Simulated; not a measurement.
# Ag2Se2Hg2, a composed functional: a self-consistent calculation at fixed positions

Program: an electronic-structure code (development build), plane waves with its own PAW datasets. The cell is a known structure type with other elements put in, at an estimated volume. It was generated, and needn't be a real material.

## Input

Lengths are in Å, energies in eV and positions fractional. Keys for the starting density, mixing and convergence are left out.

```yaml
crystal:
  lattice:
    - [4.267989, 0.0, 0.0]
    - [0.0, 4.267989, 0.0]
    - [0.0, 0.0, 7.166823]
  atoms:
    - { symbol: Ag, position: [0.0, 0.0, 0.0] }
    - { symbol: Ag, position: [0.5, 0.5, 0.0] }
    - { symbol: Se, position: [0.0, 0.5, 0.2158] }
    - { symbol: Se, position: [0.5, 0.0, 0.7842] }
    - { symbol: Hg, position: [0.0, 0.5, 0.6579] }
    - { symbol: Hg, position: [0.5, 0.0, 0.3421] }
kpoints:
  mp_grid: { grid: [4, 4, 3], shift: [0.0, 0.0, 0.5] }
magnetization:
  spin_polarized: false
scf:
  occupations: { method: fermi_dirac }
  lower_state_search: "off"
hamiltonian:
  pseudopotentials: { kind: paw }
  xc:
    exchange: { pbe: { weight: 1.0, kappa: 1.082, mu: 0.2499 } }
    correlation: lyp
basis:
  ecutwfc: 420
```

## Result

- Free energy: -53921.3966 eV per cell, -8986.8994 eV per atom (its zero depends on the PAW datasets)
- Energy extrapolated to zero smearing: -53921.3352 eV per cell
- Valence electrons: 110
- k-points at the start of the run: 12
- Spin: not polarised

Electrons near each atom are the smooth valence density's integral over a sphere (radii in Å: Ag 1.40, Se 1.40, Hg 1.40). The spheres may overlap, only waves up to 11 Å⁻¹ are summed, and the values aren't ionic charges.

| Atom | Electrons |
|---|---|
| Ag 1 | 18.18 |
| Ag 2 | 18.18 |
| Se 3 | 15.06 |
| Se 4 | 15.06 |
| Hg 5 | 18.50 |
| Hg 6 | 18.50 |

Long-wave Fourier components of the smooth valence density, as its integral over the cell times exp(-iG·r), in electrons:

| h k l | d, Å | Re | Im |
|---|---|---|---|
| 0 0 1 | 7.167 | 21.4 | 0.00 |
| 0 1 1 | 3.667 | 0.00 | -0.34 |
| 0 1 -1 | 3.667 | 0.00 | 0.34 |
| 1 0 1 | 3.667 | 0.00 | 0.34 |
| 1 0 -1 | 3.667 | 0.00 | -0.34 |
| 0 0 2 | 3.583 | -5.12 | 0.00 |
| 1 1 0 | 3.018 | -21.7 | 0.00 |
| 1 -1 0 | 3.018 | -21.7 | 0.00 |
| 1 1 1 | 2.781 | 32.3 | 0.00 |
| 1 1 -1 | 2.781 | 32.3 | 0.00 |
| 1 -1 1 | 2.781 | 32.3 | 0.00 |
| 1 -1 -1 | 2.781 | 32.3 | 0.00 |
| 0 1 2 | 2.744 | 0.00 | 29.7 |
| 0 1 -2 | 2.744 | 0.00 | -29.7 |

This state isn't known to be the ground state.
